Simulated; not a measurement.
# Li2K2Se2, r2SCAN: a self-consistent calculation at fixed positions

Program: an electronic-structure code (development build), plane waves with its own PAW datasets. The cell is strained, with displaced atoms. It was generated, and needn't be a real material.

## Input

Lengths are in Å, energies in eV and positions fractional. Keys for the starting density, mixing and convergence are left out.

```yaml
crystal:
  lattice:
    - [4.537388, -0.002554, 0.010562]
    - [-0.002554, 4.552247, 0.004724]
    - [0.016931, 0.007573, 7.299442]
  atoms:
    - { symbol: Li, position: [0.740636, 0.258667, 0.012737] }
    - { symbol: Li, position: [0.253598, 0.748896, 0.005458] }
    - { symbol: K, position: [0.244241, 0.251015, 0.641983] }
    - { symbol: K, position: [0.751522, 0.742087, 0.360445] }
    - { symbol: Se, position: [0.250482, 0.231217, 0.202785] }
    - { symbol: Se, position: [0.746269, 0.759325, 0.801573] }
kpoints:
  mp_grid: { grid: [4, 4, 3], shift: [0.0, 0.5, 0.5] }
magnetization:
  spin_polarized: false
scf:
  occupations: { method: fermi_dirac }
  lower_state_search: "off"
hamiltonian:
  pseudopotentials: { kind: paw }
  xc: r2scan
basis:
  ecutwfc: 500
```

## Result

- Free energy: -14459.8410 eV per cell, -2409.9735 eV per atom (its zero depends on the PAW datasets)
- Energy extrapolated to zero smearing: -14459.8410 eV per cell
- Valence electrons: 56
- k-points at the start of the run: 24
- Spin: not polarised

Electrons near each atom are the smooth valence density's integral over a sphere (radii in Å: Li 1.40, K 1.40, Se 1.40). The spheres may overlap, only waves up to 11 Å⁻¹ are summed, and the values aren't ionic charges.

| Atom | Electrons |
|---|---|
| Li 1 | 2.63 |
| Li 2 | 2.64 |
| K 3 | 7.84 |
| K 4 | 7.84 |
| Se 5 | 15.08 |
| Se 6 | 15.06 |

Long-wave Fourier components of the smooth valence density, as the integral over the cell of the density times exp(-iG·r), in electrons:

| h k l | d, Å | Re | Im |
|---|---|---|---|
| 0 0 1 | 7.299 | 4.51 | -0.33 |
| 0 1 0 | 4.552 | 1.89 | 0.06 |
| 1 0 0 | 4.537 | -0.24 | -0.01 |
| 0 1 1 | 3.866 | -14.0 | -0.22 |
| 1 0 1 | 3.862 | -15.1 | 0.14 |
| 0 1 -1 | 3.859 | 15.5 | 0.81 |
| 1 0 -1 | 3.845 | 14.2 | 0.35 |
| 0 0 2 | 3.650 | -18.5 | 0.13 |
| 1 -1 0 | 3.216 | 29.7 | -0.70 |
| 1 1 0 | 3.212 | -29.7 | -1.31 |
| 1 1 1 | 2.945 | 1.82 | -0.26 |
| 1 -1 1 | 2.945 | -5.88 | 0.00 |
| 1 -1 -1 | 2.941 | -0.90 | -0.40 |
| 1 1 -1 | 2.935 | 4.96 | 0.18 |

This state isn't known to be the ground state.
